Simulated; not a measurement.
# Si2Nb2PrC, a composed functional: a self-consistent calculation at fixed positions

Program: an electronic-structure code (development build), plane waves with its own PAW datasets. The cell is a known structure type with other elements put in, then strained and with its atoms displaced. It was generated, and needn't be a real material.

## Input

Lengths are in Å, energies in eV and positions fractional. Keys for the starting density, mixing and convergence are left out.

```yaml
crystal:
  lattice:
    - [4.26525, -0.027768, 0.085217]
    - [-0.027768, 4.340069, -0.051536]
    - [0.109392, -0.066156, 5.526004]
  atoms:
    - { symbol: Si, position: [0.458995, 0.486037, 0.311703] }
    - { symbol: Si, position: [0.490639, 0.49401, 0.68294] }
    - { symbol: Nb, position: [0.980682, 0.494771, 0.005242] }
    - { symbol: Nb, position: [0.503887, 0.992715, 0.984954] }
    - { symbol: Pr, position: [0.990085, 0.019098, 0.499164] }
    - { symbol: C, position: [0.025975, 0.959257, 0.99486] }
kpoints:
  mp_grid: { grid: [4, 4, 3], shift: [0.0, 0.0, 0.0] }
magnetization:
  spin_polarized: false
scf:
  occupations: { method: fermi_dirac }
  lower_state_search: standard
hamiltonian:
  pseudopotentials: { kind: paw }
  xc: { exchange: r2scan, correlation: pbe }
basis:
  ecutwfc: 500
```

## Result

- Free energy: -17605.7571 eV per cell, -2934.2928 eV per atom (its zero depends on the PAW datasets)
- Energy extrapolated to zero smearing: -17605.5959 eV per cell
- Valence electrons: 51
- k-points at the start of the run: 26
- Spin: not polarised

Electrons near each atom are the smooth valence density's integral over a sphere (radii in Å: Si 1.40, Nb 1.40, Pr 1.40, C 1.06). The spheres may overlap, only waves up to 11 Å⁻¹ are summed, and the values aren't ionic charges.

| Atom | Electrons |
|---|---|
| Si 1 | 3.79 |
| Si 2 | 3.80 |
| Nb 3 | 11.53 |
| Nb 4 | 11.55 |
| Pr 5 | 10.40 |
| C 6 | 4.02 |

Long-wave Fourier components of the smooth valence density, as its integral over the cell times exp(-iG·r), in electrons:

| h k l | d, Å | Re | Im |
|---|---|---|---|
| 0 0 1 | 5.522 | 12.4 | 0.68 |
| 0 1 0 | 4.339 | 6.86 | -0.39 |
| 1 0 0 | 4.263 | 6.91 | 0.65 |
| 0 1 -1 | 3.451 | -2.59 | 0.64 |
| 1 0 1 | 3.441 | -2.99 | -0.50 |
| 0 1 1 | 3.373 | -2.79 | 2.72 |
| 1 0 -1 | 3.311 | -2.34 | 1.38 |
| 1 -1 0 | 3.059 | -3.57 | 0.10 |
| 1 1 0 | 3.022 | -3.32 | -0.79 |
| 0 0 2 | 2.761 | 18.0 | 0.90 |
| 1 -1 1 | 2.728 | -15.3 | -2.30 |
| 1 1 1 | 2.664 | -14.5 | -0.97 |
| 1 1 -1 | 2.638 | -14.5 | -0.39 |
| 1 -1 -1 | 2.627 | -14.5 | -1.53 |

This state isn't known to be the ground state.
